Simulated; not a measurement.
# CdNi3N, PBE: a self-consistent calculation at fixed positions

Program: an electronic-structure code (development build), plane waves with its own PAW datasets. The cell is strained, with displaced atoms. It was generated, and needn't be a real material.

## Input

Lengths are in Å, energies in eV and positions fractional. Keys for the starting density, mixing and convergence are left out.

```yaml
crystal:
  lattice:
    - [3.946606, -0.009145, -0.01406]
    - [-0.009145, 3.925559, 0.007]
    - [-0.01406, 0.007, 3.949273]
  atoms:
    - { symbol: Cd, position: [0.983655, 0.948928, 0.986172] }
    - { symbol: Ni, position: [0.015253, 0.487828, 0.481436] }
    - { symbol: Ni, position: [0.515008, 0.96203, 0.548248] }
    - { symbol: Ni, position: [0.514466, 0.490971, 0.031495] }
    - { symbol: "N", position: [0.485038, 0.470916, 0.549971] }
kpoints:
  mp_grid: { grid: [5, 5, 5], shift: [0.5, 0.5, 0.5] }
magnetization:
  spin_polarized: false
scf:
  occupations: { method: fermi_dirac }
  lower_state_search: "off"
hamiltonian:
  pseudopotentials: { kind: paw }
  xc: pbe
basis:
  ecutwfc: 420
```

## Result

- Free energy: -26157.4901 eV per cell, -5231.4980 eV per atom (its zero depends on the PAW datasets)
- Energy extrapolated to zero smearing: -26157.4224 eV per cell
- Valence electrons: 79
- k-points at the start of the run: 63
- Spin: not polarised

Electrons near each atom are the smooth valence density's integral over a sphere (radii in Å: Cd 1.40, Ni 1.38, N 1.02). The spheres may overlap, only waves up to 11 Å⁻¹ are summed, and the values aren't ionic charges.

| Atom | Electrons |
|---|---|
| Cd 1 | 18.92 |
| Ni 2 | 17.86 |
| Ni 3 | 17.87 |
| Ni 4 | 17.89 |
| N 5 | 4.94 |

Long-wave Fourier components of the smooth valence density, as its integral over the cell times exp(-iG·r), in electrons:

| h k l | d, Å | Re | Im |
|---|---|---|---|
| 0 0 1 | 3.949 | -2.76 | 2.35 |
| 1 0 0 | 3.946 | -3.40 | 2.60 |
| 0 1 0 | 3.925 | -4.49 | 5.81 |
| 1 0 -1 | 2.801 | 2.56 | 5.60 |
| 1 -1 0 | 2.790 | 3.17 | 1.60 |
| 0 1 1 | 2.789 | 1.55 | 9.88 |
| 1 0 1 | 2.782 | 1.90 | 0.11 |
| 0 1 -1 | 2.779 | 4.25 | -6.16 |
| 1 1 0 | 2.777 | 1.56 | 4.03 |
| 1 -1 -1 | 2.287 | 42.1 | -6.87 |
| 1 1 -1 | 2.274 | 41.3 | 7.41 |
| 1 -1 1 | 2.270 | 39.9 | -11.8 |
| 1 1 1 | 2.269 | 40.9 | 1.90 |
| 0 0 2 | 1.975 | 38.7 | -7.12 |

This state isn't known to be the ground state.
